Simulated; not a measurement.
# PdTiS2, a composed functional: a self-consistent calculation at fixed positions

Program: an electronic-structure code (development build), plane waves with its own PAW datasets. The cell is a known structure type with other elements put in, at an estimated volume. It was generated, and needn't be a real material.

## Input

Lengths are in Å, energies in eV and positions fractional. Keys for the starting density, mixing and convergence are left out.

```yaml
crystal:
  lattice:
    - [1.73149144, 2.99902337, 0.0]
    - [-1.73149144, 2.99902337, 0.0]
    - [0.0, -1.99934959, 6.75981643]
  atoms:
    - { symbol: Pd, position: [0.156, 0.156, 0.468], spin: 1.0 }
    - { symbol: Ti, position: [0.0, 0.0, 0.0], spin: 1.0 }
    - { symbol: S, position: [0.2713, 0.2713, 0.8139] }
    - { symbol: S, position: [0.7341, 0.7341, 0.2023] }
kpoints:
  mp_grid: { grid: [4, 4, 2], shift: [0, 0, 0] }
magnetization:
  spin_polarized: true
scf:
  occupations: { method: fermi_dirac }
hamiltonian:
  pseudopotentials: { kind: paw }
  xc:
    exchange: pbe
    correlation: pbe
    exx: { coeff: 0.254, omega: 0.279 }
basis:
  ecutwfc: 420
```

## Result

The hybrid ran on the mesh above. Its free energy and density were then corrected to a 6×6×3 mesh, by adding the change that a PBE run showed between the two meshes.

- Free energy: -11283.4007 eV per cell, -2820.8502 eV per atom (its zero depends on the PAW datasets)
- Valence electrons: 42
- k-points at the start of the run: 14
- Spin: collinear, with every site's spin moment under 0.01 μB

Electrons near each atom are the smooth valence density's integral over a sphere (radii in Å: Pd 1.40, Ti 1.40, S 1.32). The spheres may overlap, only waves up to 11 Å⁻¹ are summed, and the values aren't ionic charges.

| Atom | Electrons |
|---|---|
| Pd 1 | 17.21 |
| Ti 2 | 11.18 |
| S 3 | 5.63 |
| S 4 | 5.51 |

Long-wave Fourier components of the smooth valence density, as its integral over the cell times exp(-iG·r), in electrons:

| h k l | d, Å | Re | Im |
|---|---|---|---|
| 0 0 1 | 6.760 | -2.04 | -3.44 |
| 0 0 2 | 3.380 | 14.9 | 5.43 |
| 0 1 0 | 2.967 | 12.9 | -9.63 |
| 1 0 0 | 2.967 | 12.9 | -9.63 |
| 1 1 -1 | 2.967 | 12.9 | 9.63 |
| 0 1 -1 | 2.876 | -2.07 | 10.3 |
| 1 0 -1 | 2.876 | -2.07 | 10.3 |
| 1 1 0 | 2.876 | -2.07 | -10.3 |
| 0 1 1 | 2.581 | 2.42 | 6.96 |
| 1 0 1 | 2.581 | 2.42 | 6.96 |
| 1 1 -2 | 2.581 | 2.42 | -6.97 |
| 0 1 -2 | 2.411 | 5.80 | -9.51 |
| 1 0 -2 | 2.411 | 5.80 | -9.51 |
| 1 1 1 | 2.411 | 5.81 | 9.51 |

This state isn't known to be the ground state.
